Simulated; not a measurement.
# Sr2Mo2O8, BLYP: a self-consistent calculation at fixed positions

Program: an electronic-structure code (development build), plane waves with its own PAW datasets. The cell is strained, with displaced atoms. It was generated, and needn't be a real material.

## Input

Lengths are in Å, energies in eV and positions fractional. Keys for the starting density, mixing and convergence are left out.

```yaml
crystal:
  lattice:
    - [0.006888, 5.453006, 0.010515]
    - [5.443016, 0.006888, 0.007453]
    - [2.716647, 2.718229, -6.0785]
  atoms:
    - { symbol: Sr, position: [0.851165, 0.617799, 0.752009] }
    - { symbol: Sr, position: [0.127454, 0.347164, 0.265764] }
    - { symbol: Mo, position: [0.385227, 0.109552, 0.746331] }
    - { symbol: Mo, position: [0.64779, 0.875306, 0.245457] }
    - { symbol: O, position: [0.163972, 0.28558, 0.902442] }
    - { symbol: O, position: [0.792264, 0.946704, 0.408667] }
    - { symbol: O, position: [0.399554, 0.805844, 0.916492] }
    - { symbol: O, position: [0.308199, 0.646258, 0.421387] }
    - { symbol: O, position: [0.829978, 0.735986, 0.081582] }
    - { symbol: O, position: [0.235248, 0.059074, 0.58746] }
    - { symbol: O, position: [0.581411, 0.193114, 0.104868] }
    - { symbol: O, position: [0.688198, 0.346765, 0.583994] }
kpoints:
  mp_grid: { grid: [4, 4, 3], shift: [0.0, 0.5, 0.5] }
magnetization:
  spin_polarized: false
scf:
  occupations: { method: cold, width: 0.1643 }
  lower_state_search: "off"
hamiltonian:
  pseudopotentials: { kind: paw }
  xc: blyp
basis:
  ecutwfc: 420
```

## Result

- Free energy: -21617.9716 eV per cell, -1801.4976 eV per atom (its zero depends on the PAW datasets)
- Energy extrapolated to zero smearing: -21617.9716 eV per cell
- Valence electrons: 96
- k-points at the start of the run: 24
- Spin: not polarised

Electrons near each atom are the smooth valence density's integral over a sphere (radii in Å: Sr 1.40, Mo 1.40, O 0.95). The spheres may overlap, only waves up to 11 Å⁻¹ are summed, and the values aren't ionic charges.

| Atom | Electrons |
|---|---|
| Sr 1 | 8.00 |
| Sr 2 | 8.02 |
| Mo 3 | 14.63 |
| Mo 4 | 14.45 |
| O 5 | 5.68 |
| O 6 | 5.77 |
| O 7 | 5.87 |
| O 8 | 5.64 |
| O 9 | 5.88 |
| O 10 | 5.80 |
| O 11 | 5.77 |
| O 12 | 5.76 |

Long-wave Fourier components of the smooth valence density, as its integral over the cell times exp(-iG·r), in electrons:

| h k l | d, Å | Re | Im |
|---|---|---|---|
| 0 0 1 | 6.087 | -1.21 | -0.07 |
| 1 0 0 | 4.984 | -11.1 | 1.33 |
| 0 1 0 | 4.974 | 12.4 | -0.56 |
| 1 0 1 | 4.970 | 12.3 | -0.91 |
| 0 1 1 | 4.964 | 9.18 | 0.55 |
| 1 1 1 | 3.857 | 2.98 | -0.82 |
| 1 -1 0 | 3.847 | 1.04 | -0.06 |
| 1 1 0 | 3.265 | -25.3 | 0.14 |
| 1 0 -1 | 3.262 | -13.2 | 2.08 |
| 0 1 -1 | 3.258 | -9.66 | 2.67 |
| 1 -1 -1 | 3.253 | -27.6 | 3.35 |
| 1 1 2 | 3.251 | 28.4 | 0.61 |
| 1 -1 1 | 3.251 | 28.2 | -2.70 |
| 1 0 2 | 3.250 | 14.3 | 1.08 |

This state isn't known to be the ground state.
